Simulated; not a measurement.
# Tl, PBE: a self-consistent calculation at fixed positions

Program: an electronic-structure code (development build), plane waves with its own PAW datasets. The system is an isolated atom, molecule or cluster in a periodic box.

## Input

Lengths are in Å, energies in eV and positions fractional. Keys for the starting density, mixing and convergence are left out.

```yaml
crystal:
  lattice:
    - [8.356367, 0.0, 0.0]
    - [0.0, 9.186717, 0.0]
    - [0.0, 0.0, 10.558178]
  atoms:
    - { symbol: Tl, position: [0.457485, 0.7701, 0.860155] }
kpoints:
  mp_grid: { grid: [1, 1, 1], shift: [0.0, 0.0, 0.0] }
magnetization:
  spin_polarized: false
scf:
  occupations: { method: cold, width: 0.1072 }
  lower_state_search: "off"
hamiltonian:
  pseudopotentials: { kind: paw }
  xc: pbe
basis:
  ecutwfc: 420
```

## Result

- Free energy: -11441.9853 eV per cell, -11441.9853 eV per atom (its zero depends on the PAW datasets)
- Energy extrapolated to zero smearing: -11441.9594 eV per cell
- Valence electrons: 13
- k-points at the start of the run: 1
- Spin: not polarised

Electrons near each atom are the smooth valence density's integral over a sphere (radii in Å: Tl 1.40). The spheres may overlap, only waves up to 11 Å⁻¹ are summed, and the values aren't ionic charges.

| Atom | Electrons |
|---|---|
| Tl 1 | 11.14 |

Long-wave Fourier components of the smooth valence density, as its integral over the cell times exp(-iG·r), in electrons:

| h k l | d, Å | Re | Im |
|---|---|---|---|
| 0 0 1 | 10.558 | 7.75 | 9.35 |
| 0 1 0 | 9.187 | 1.50 | 11.8 |
| 1 0 0 | 8.356 | -11.4 | -3.11 |
| 0 1 1 | 6.931 | -7.67 | 8.19 |
| 0 1 -1 | 6.931 | 9.47 | 6.02 |
| 1 0 1 | 6.552 | -4.58 | -10.1 |
| 1 0 -1 | 6.552 | -9.09 | 6.37 |
| 1 1 0 | 6.182 | 1.53 | -10.8 |
| 1 -1 0 | 6.182 | -4.19 | 10.1 |
| 1 1 1 | 5.335 | 8.79 | -5.40 |
| 1 1 -1 | 5.335 | -6.94 | -7.63 |
| 1 -1 1 | 5.335 | -9.86 | 3.04 |
| 1 -1 -1 | 5.335 | 4.81 | 9.13 |
| 0 0 2 | 5.279 | -1.88 | 9.98 |

This state isn't known to be the ground state.
